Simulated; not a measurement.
# Cu4C2Se2, r2SCAN: a self-consistent calculation at fixed positions

Program: an electronic-structure code (development build), plane waves with its own PAW datasets. The cell is a known structure type with other elements put in, at an estimated volume. It was generated, and needn't be a real material.

## Input

Lengths are in Å, energies in eV and positions fractional. Keys for the starting density, mixing and convergence are left out.

```yaml
crystal:
  lattice:
    - [1.655813, 2.867951, 0.0]
    - [-1.655813, 2.867951, 0.0]
    - [0.0, 0.0, 11.809129]
  atoms:
    - { symbol: Cu, position: [0.33333, 0.33334, 0.099] }
    - { symbol: Cu, position: [0.66666, 0.66667, 0.599] }
    - { symbol: Cu, position: [0.33333, 0.33334, 0.401] }
    - { symbol: Cu, position: [0.66667, 0.66667, 0.901] }
    - { symbol: C, position: [0.0, 0.0, 0.0] }
    - { symbol: C, position: [0.0, 0.0, 0.5] }
    - { symbol: Se, position: [0.66667, 0.66666, 0.25] }
    - { symbol: Se, position: [0.33334, 0.33333, 0.75] }
kpoints:
  mp_grid: { grid: [6, 6, 2], shift: [0.0, 0.0, 0.0] }
magnetization:
  spin_polarized: true
  magnetic_field: -206.81
scf:
  occupations: { method: fermi_dirac }
hamiltonian:
  pseudopotentials: { kind: paw }
  xc: r2scan
basis:
  ecutwfc: 500
```

## Result

- Free energy: -37976.5798 eV per cell, -4747.0725 eV per atom (its zero depends on the PAW datasets)
- Energy extrapolated to zero smearing: -37976.4854 eV per cell
- Valence electrons: 116
- k-points at the start of the run: 14
- Spin: collinear
- Total spin moment of the cell: about -0.3 μB

Electrons near each atom are the smooth valence density's integral over a sphere (radii in Å: Cu 1.40, C 1.06, Se 1.40). The spheres may overlap, only waves up to 11 Å⁻¹ are summed, and the values aren't ionic charges. The spin moments are the program's own, from other spheres that don't overlap.

| Atom | Electrons | Spin moment, μB |
|---|---|---|
| Cu 1 | 18.51 | -0.02 |
| Cu 2 | 18.51 | -0.02 |
| Cu 3 | 18.51 | -0.02 |
| Cu 4 | 18.51 | -0.02 |
| C 5 | 3.46 | -0.07 |
| C 6 | 3.46 | -0.07 |
| Se 7 | 15.09 | -0.03 |
| Se 8 | 15.09 | -0.03 |

Long-wave Fourier components of the smooth valence density, as its integral over the cell times exp(-iG·r), in electrons:

| h k l | d, Å | Re | Im |
|---|---|---|---|
| 0 0 2 | 5.905 | 0.94 | 0.00 |
| 0 0 4 | 2.952 | -19.7 | 0.00 |
| 0 1 0 | 2.868 | -34.6 | 0.00 |
| 1 1 0 | 2.868 | -34.6 | 0.00 |
| 1 0 0 | 2.868 | -34.6 | 0.00 |
| 0 1 1 | 2.787 | -10.4 | 0.00 |
| 0 1 -1 | 2.787 | 10.4 | 0.00 |
| 1 1 1 | 2.787 | 10.4 | 0.00 |
| 1 1 -1 | 2.787 | -10.4 | 0.00 |
| 1 0 1 | 2.787 | -10.4 | 0.00 |
| 1 0 -1 | 2.787 | 10.4 | 0.00 |
| 0 1 2 | 2.580 | 4.79 | 0.00 |
| 0 1 -2 | 2.580 | 4.79 | 0.00 |
| 1 1 2 | 2.580 | 4.79 | 0.00 |

This state isn't known to be the ground state.
